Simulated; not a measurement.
# Sc6RhTe2, a composed functional: a self-consistent calculation at fixed positions

Program: an electronic-structure code (development build), plane waves with its own PAW datasets. The cell is a known structure type with other elements put in, then strained and with its atoms displaced. It was generated, and needn't be a real material.

## Input

Lengths are in Å, energies in eV and positions fractional. Keys for the starting density, mixing and convergence are left out.

```yaml
crystal:
  lattice:
    - [3.874501, 6.674457, -0.001824]
    - [-3.879331, 6.677246, 0.033178]
    - [-0.017405, 0.009001, 3.88144]
  atoms:
    - { symbol: Sc, position: [0.234694, 0.749289, 0.076593] }
    - { symbol: Sc, position: [0.758478, 0.052175, 0.072735] }
    - { symbol: Sc, position: [0.04094, 0.231257, 0.952781] }
    - { symbol: Sc, position: [0.649587, 0.375822, 0.425462] }
    - { symbol: Sc, position: [0.36672, 0.025603, 0.507607] }
    - { symbol: Sc, position: [0.005363, 0.579298, 0.543663] }
    - { symbol: Rh, position: [0.079918, 0.989226, 0.513892] }
    - { symbol: Te, position: [0.32782, 0.312194, 0.994298] }
    - { symbol: Te, position: [0.647546, 0.691937, 0.970105] }
kpoints:
  mp_grid: { grid: [3, 3, 5], shift: [0.5, 0.5, 0.5] }
magnetization:
  spin_polarized: false
scf:
  occupations: { method: fermi_dirac }
  lower_state_search: "off"
hamiltonian:
  pseudopotentials: { kind: paw }
  xc:
    exchange: { pbe: { weight: 1.0, kappa: 0.476, mu: 0.1617 } }
    correlation: lyp
basis:
  ecutwfc: 420
```

## Result

- Free energy: -32892.7637 eV per cell, -3654.7515 eV per atom (its zero depends on the PAW datasets)
- Energy extrapolated to zero smearing: -32892.6153 eV per cell
- Valence electrons: 115
- k-points at the start of the run: 23
- Spin: not polarised

Electrons near each atom are the smooth valence density's integral over a sphere (radii in Å: Sc 1.40, Rh 1.40, Te 1.40). The spheres may overlap, only waves up to 11 Å⁻¹ are summed, and the values aren't ionic charges.

| Atom | Electrons |
|---|---|
| Sc 1 | 9.77 |
| Sc 2 | 9.60 |
| Sc 3 | 9.95 |
| Sc 4 | 9.56 |
| Sc 5 | 9.88 |
| Sc 6 | 9.52 |
| Rh 7 | 16.58 |
| Te 8 | 14.40 |
| Te 9 | 14.24 |

Long-wave Fourier components of the smooth valence density, as its integral over the cell times exp(-iG·r), in electrons:

| h k l | d, Å | Re | Im |
|---|---|---|---|
| 0 1 0 | 6.707 | 9.48 | -5.61 |
| 1 0 0 | 6.703 | 6.77 | -10.7 |
| 1 1 0 | 6.676 | 3.06 | -9.94 |
| 0 0 1 | 3.881 | 8.84 | -1.99 |
| 1 -1 0 | 3.877 | 13.9 | -8.57 |
| 1 2 0 | 3.861 | 21.5 | -4.66 |
| 2 1 0 | 3.859 | 12.1 | 0.13 |
| 0 1 1 | 3.374 | -9.59 | -2.62 |
| 1 0 -1 | 3.367 | -14.7 | -1.05 |
| 1 1 1 | 3.362 | -4.29 | -3.92 |
| 0 2 0 | 3.353 | -1.43 | -5.09 |
| 2 0 0 | 3.352 | -6.10 | -15.5 |
| 1 0 1 | 3.351 | -9.63 | 8.01 |
| 1 1 -1 | 3.349 | -15.6 | 15.9 |

This state isn't known to be the ground state.
